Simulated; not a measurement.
# Mn6As6Zn3, PBE: a self-consistent calculation at fixed positions

Program: an electronic-structure code (development build), plane waves with its own PAW datasets. The cell is a slab in vacuum. It was generated, and needn't be a real material.

## Input

Lengths are in Å, energies in eV and positions fractional. Keys for the starting density, mixing and convergence are left out.

```yaml
crystal:
  lattice:
    - [4.09639, 0.0, 0.0]
    - [-2.11338, -3.702994, 0.0]
    - [0.0, 0.0, 28.830174]
  atoms:
    - { symbol: Mn, position: [0.705908, 0.351852, 0.057927] }
    - { symbol: Mn, position: [0.703228, 0.373439, 0.288324] }
    - { symbol: Mn, position: [0.758214, 0.444981, 0.518682] }
    - { symbol: Mn, position: [0.350944, 0.697946, 0.116029] }
    - { symbol: Mn, position: [0.415926, 0.767089, 0.34684] }
    - { symbol: Mn, position: [0.385273, 0.765997, 0.578957] }
    - { symbol: As, position: [0.686558, 0.39086, 0.152952] }
    - { symbol: As, position: [0.723321, 0.406311, 0.383652] }
    - { symbol: As, position: [0.831953, 0.492101, 0.615887] }
    - { symbol: As, position: [0.34839, 0.699623, 0.024951] }
    - { symbol: As, position: [0.400036, 0.734554, 0.257446] }
    - { symbol: As, position: [0.385744, 0.800228, 0.482538] }
    - { symbol: Zn, position: [0.056357, 0.095682, 0.199459] }
    - { symbol: Zn, position: [0.061456, 0.094507, 0.429987] }
    - { symbol: Zn, position: [0.100784, 0.18629, 0.667225] }
kpoints:
  mp_grid: { grid: [5, 5, 1], shift: [0.0, 0.5, 0.0] }
magnetization:
  spin_polarized: false
scf:
  occupations: { method: fermi_dirac }
  lower_state_search: "off"
hamiltonian:
  pseudopotentials: { kind: paw }
  xc: pbe
basis:
  ecutwfc: 420
```

## Result

- Free energy: -62476.0690 eV per cell, -4165.0713 eV per atom (its zero depends on the PAW datasets)
- Energy extrapolated to zero smearing: -62475.5122 eV per cell
- Valence electrons: 216
- k-points at the start of the run: 13
- Spin: not polarised

Electrons near each atom are the smooth valence density's integral over a sphere (radii in Å: Mn 1.40, As 1.40, Zn 1.40). The spheres may overlap, only waves up to 11 Å⁻¹ are summed, and the values aren't ionic charges.

| Atom | Electrons |
|---|---|
| Mn 1 | 14.14 |
| Mn 2 | 14.18 |
| Mn 3 | 14.12 |
| Mn 4 | 14.17 |
| Mn 5 | 14.18 |
| Mn 6 | 14.25 |
| As 7 | 14.02 |
| As 8 | 14.01 |
| As 9 | 14.08 |
| As 10 | 13.91 |
| As 11 | 14.04 |
| As 12 | 13.99 |
| Zn 13 | 10.96 |
| Zn 14 | 11.00 |
| Zn 15 | 10.92 |

Long-wave Fourier components of the smooth valence density, as its integral over the cell times exp(-iG·r), in electrons:

| h k l | d, Å | Re | Im |
|---|---|---|---|
| 0 0 1 | 28.830 | -42.4 | -70.3 |
| 0 0 2 | 14.415 | 20.9 | -41.3 |
| 0 0 3 | 9.610 | 10.3 | -3.11 |
| 0 0 4 | 7.207 | -12.2 | -21.4 |
| 0 0 5 | 5.766 | 1.31 | -15.7 |
| 0 0 6 | 4.805 | 7.64 | -0.05 |
| 0 0 7 | 4.119 | -1.51 | -8.04 |
| 0 1 0 | 3.703 | -38.9 | 12.3 |
| 0 1 1 | 3.673 | 3.95 | 7.17 |
| 0 1 -1 | 3.673 | -6.06 | -14.5 |
| 1 -1 0 | 3.611 | -48.5 | -0.47 |
| 0 0 8 | 3.604 | 17.9 | -20.7 |
| 0 1 2 | 3.587 | -11.0 | 33.5 |
| 0 1 -2 | 3.587 | -8.77 | -0.81 |

This state isn't known to be the ground state.
